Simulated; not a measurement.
# Se8Mo4, RPBE: a self-consistent calculation at fixed positions

Program: an electronic-structure code (development build), plane waves with its own PAW datasets. The cell is a crystal's, with a point defect. It was generated, and needn't be a real material.

## Input

Lengths are in Å, energies in eV and positions fractional. Keys for the starting density, mixing and convergence are left out.

```yaml
crystal:
  lattice:
    - [5.081431, 2.84348, -0.03023]
    - [-3.442485, 5.781988, 0.006239]
    - [-1.740268, 0.959753, 6.546832]
  atoms:
    - { symbol: Se, position: [0.384989, 0.441349, 0.241119] }
    - { symbol: Se, position: [0.384201, 0.945316, 0.24191] }
    - { symbol: Se, position: [0.879178, 0.187221, 0.248627] }
    - { symbol: Se, position: [0.853643, 0.683778, 0.242099] }
    - { symbol: Mo, position: [0.171165, 0.247831, 0.004679] }
    - { symbol: Se, position: [0.162025, 0.754733, 0.997666] }
    - { symbol: Mo, position: [0.679825, 0.000562, 0.003318] }
    - { symbol: Mo, position: [0.664326, 0.500002, 0.004084] }
    - { symbol: Se, position: [0.302361, 0.073281, 0.760748] }
    - { symbol: Se, position: [0.300506, 0.54455, 0.760229] }
    - { symbol: Mo, position: [0.816734, 0.329588, 0.739324] }
    - { symbol: Se, position: [0.795458, 0.818642, 0.755338] }
kpoints:
  mp_grid: { grid: [3, 3, 3], shift: [0.0, 0.5, 0.5] }
magnetization:
  spin_polarized: false
scf:
  occupations: { method: fermi_dirac, width: 0.1246 }
  lower_state_search: "off"
hamiltonian:
  pseudopotentials: { kind: paw }
  xc: rpbe
basis:
  ecutwfc: 420
```

## Result

- Free energy: -63650.6767 eV per cell, -5304.2231 eV per atom (its zero depends on the PAW datasets)
- Energy extrapolated to zero smearing: -63650.5109 eV per cell
- Valence electrons: 184
- k-points at the start of the run: 14
- Spin: not polarised

Electrons near each atom are the smooth valence density's integral over a sphere (radii in Å: Se 1.40, Mo 1.40). The spheres may overlap, only waves up to 11 Å⁻¹ are summed, and the values aren't ionic charges.

| Atom | Electrons |
|---|---|
| Se 1 | 15.21 |
| Se 2 | 15.17 |
| Se 3 | 15.19 |
| Se 4 | 15.24 |
| Mo 5 | 13.01 |
| Se 6 | 15.13 |
| Mo 7 | 12.89 |
| Mo 8 | 12.96 |
| Se 9 | 15.15 |
| Se 10 | 15.19 |
| Mo 11 | 12.52 |
| Se 12 | 15.14 |

Long-wave Fourier components of the smooth valence density, as its integral over the cell times exp(-iG·r), in electrons:

| h k l | d, Å | Re | Im |
|---|---|---|---|
| 0 0 1 | 6.540 | 54.9 | -3.22 |
| 0 1 0 | 6.512 | -0.20 | 1.95 |
| 1 0 0 | 5.749 | -0.65 | -2.16 |
| 0 1 1 | 5.330 | -0.64 | 3.38 |
| 1 0 -1 | 4.699 | -4.46 | -5.92 |
| 1 1 0 | 4.339 | -3.36 | 1.84 |
| 1 -1 0 | 4.281 | 5.83 | -0.22 |
| 1 -1 -1 | 4.158 | 1.12 | -4.98 |
| 0 1 -1 | 4.127 | 2.20 | 3.74 |
| 1 0 1 | 4.017 | 6.04 | -2.04 |
| 1 1 1 | 3.700 | -2.43 | -1.33 |
| 1 1 -1 | 3.537 | 6.44 | 6.81 |
| 0 0 2 | 3.270 | -51.6 | -1.66 |
| 0 1 2 | 3.269 | -0.58 | 3.46 |

This state isn't known to be the ground state.
